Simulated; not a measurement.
# Ba2CuBrO2, HSE06: a self-consistent calculation at fixed positions

Program: an electronic-structure code (development build), plane waves with its own PAW datasets. The cell is strained, with displaced atoms. It was generated, and needn't be a real material.

## Input

Lengths are in Å, energies in eV and positions fractional. Keys for the starting density, mixing and convergence are left out.

```yaml
crystal:
  lattice:
    - [4.148843, -0.00942, 0.004612]
    - [-2.08258, 3.564297, 0.015102]
    - [-2.066577, 1.23728, 9.501214]
  atoms:
    - { symbol: Ba, position: [0.774871, 0.303067, 0.238758], spin: 0.0 }
    - { symbol: Ba, position: [0.279171, 0.814362, 0.757558], spin: 0.0 }
    - { symbol: Cu, position: [0.534225, 0.5468, 0.501985], spin: 1.0 }
    - { symbol: Br, position: [0.007681, 0.040758, 0.001271], spin: 0.0 }
    - { symbol: O, position: [0.430996, 0.532357, 0.316618], spin: 0.0 }
    - { symbol: O, position: [0.580285, 0.419837, 0.675147], spin: 0.0 }
kpoints:
  mp_grid: { grid: [3, 3, 1], shift: [0, 0, 0] }
magnetization:
  spin_polarized: true
scf:
  occupations: { method: fermi_dirac }
hamiltonian:
  pseudopotentials: { kind: paw }
  xc: hse06
basis:
  ecutwfc: 420
```

## Result

The hybrid ran on the mesh above. Its free energy and density were then corrected to a 5×5×2 mesh, by adding the change that a PBE run showed between the two meshes.

- Free energy: -22459.1196 eV per cell, -3743.1866 eV per atom (its zero depends on the PAW datasets)
- Valence electrons: 58
- k-points at the start of the run: 5
- Spin: collinear, with every site's spin moment under 0.01 μB

Electrons near each atom are the smooth valence density's integral over a sphere (radii in Å: Ba 1.40, Cu 1.40, Br 1.40, O 0.95). The spheres may overlap, only waves up to 11 Å⁻¹ are summed, and the values aren't ionic charges.

| Atom | Electrons |
|---|---|
| Ba 1 | 7.47 |
| Ba 2 | 7.52 |
| Cu 3 | 19.73 |
| Br 4 | 6.19 |
| O 5 | 5.76 |
| O 6 | 5.86 |

Long-wave Fourier components of the smooth valence density, as its integral over the cell times exp(-iG·r), in electrons:

| h k l | d, Å | Re | Im |
|---|---|---|---|
| 0 0 1 | 9.497 | -16.0 | 0.04 |
| 0 0 2 | 4.749 | 2.51 | -1.13 |
| 1 -1 -1 | 3.565 | -22.0 | 1.31 |
| 1 0 0 | 3.553 | -20.6 | 3.48 |
| 0 1 0 | 3.528 | -20.3 | 2.02 |
| 1 -1 0 | 3.480 | 17.0 | -0.98 |
| 1 0 -1 | 3.464 | 18.0 | -2.18 |
| 0 1 1 | 3.461 | 17.1 | -1.36 |
| 1 -1 -2 | 3.211 | 27.0 | 3.30 |
| 1 0 1 | 3.206 | 25.3 | -4.76 |
| 0 1 -1 | 3.172 | 25.4 | -7.63 |
| 0 0 3 | 3.166 | -3.90 | 1.17 |
| 1 -1 1 | 3.034 | -8.55 | -1.02 |
| 0 1 2 | 3.032 | -9.07 | 4.79 |

This state isn't known to be the ground state.
